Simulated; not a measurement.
# Fe2O4, PBE: a self-consistent calculation at fixed positions

Program: an electronic-structure code (development build), plane waves with its own PAW datasets. The cell is a known structure type with other elements put in, at an estimated volume. It was generated, and needn't be a real material.

## Input

Lengths are in Å, energies in eV and positions fractional. Keys for the starting density, mixing and convergence are left out.

```yaml
crystal:
  lattice:
    - [4.49844736, 0.0, 0.0]
    - [0.0, 4.49844736, 0.0]
    - [0.0, 0.0, 2.95706192]
  atoms:
    - { symbol: Fe, position: [0.0, 0.0, 0.0], spin: 4.0 }
    - { symbol: Fe, position: [0.5, 0.5, 0.5], spin: 4.0 }
    - { symbol: O, position: [0.304, 0.304, 0.0] }
    - { symbol: O, position: [0.696, 0.696, 0.0] }
    - { symbol: O, position: [0.804, 0.196, 0.5] }
    - { symbol: O, position: [0.196, 0.804, 0.5] }
kpoints:
  mp_grid: { grid: [4, 4, 6], shift: [0.0, 0.0, 0.0] }
magnetization:
  spin_polarized: true
scf:
  occupations: { method: fermi_dirac }
hamiltonian:
  pseudopotentials: { kind: paw }
  xc: pbe
basis:
  ecutwfc: 420
```

## Result

- Free energy: -11227.8312 eV per cell, -1871.3052 eV per atom (its zero depends on the PAW datasets)
- Energy extrapolated to zero smearing: -11227.7619 eV per cell
- Valence electrons: 56
- k-points at the start of the run: 52 (the crystal's symmetry wasn't imposed)
- Spin: collinear
- Total spin moment of the cell: about 0.0 μB

Electrons near each atom are the smooth valence density's integral over a sphere (radii in Å: Fe 1.40, O 0.95). The spheres may overlap, only waves up to 11 Å⁻¹ are summed, and the values aren't ionic charges. The spin moments are the program's own, from other spheres that don't overlap.

| Atom | Electrons | Spin moment, μB |
|---|---|---|
| Fe 1 | 16.53 | -1.74 |
| Fe 2 | 16.53 | 1.74 |
| O 3 | 5.61 | 0.05 |
| O 4 | 5.61 | 0.05 |
| O 5 | 5.61 | -0.05 |
| O 6 | 5.61 | -0.05 |

Long-wave Fourier components of the smooth valence density, as its integral over the cell times exp(-iG·r), in electrons:

| h k l | d, Å | Re | Im |
|---|---|---|---|
| 1 1 0 | 3.181 | 25.0 | 0.00 |
| 1 -1 0 | 3.181 | 25.0 | 0.00 |
| 0 1 1 | 2.471 | 14.8 | 0.00 |
| 0 1 -1 | 2.471 | 14.8 | 0.00 |
| 1 0 1 | 2.471 | 14.8 | 0.00 |
| 1 0 -1 | 2.471 | 14.8 | 0.00 |
| 0 2 0 | 2.249 | 7.88 | 0.00 |
| 2 0 0 | 2.249 | 7.88 | 0.00 |
| 1 1 1 | 2.166 | -11.7 | 0.00 |
| 1 1 -1 | 2.166 | -11.7 | 0.00 |
| 1 -1 1 | 2.166 | 11.7 | 0.00 |
| 1 -1 -1 | 2.166 | 11.7 | 0.00 |
| 1 2 0 | 2.012 | 7.17 | 0.00 |
| 1 -2 0 | 2.012 | -7.17 | 0.00 |

This state isn't known to be the ground state.
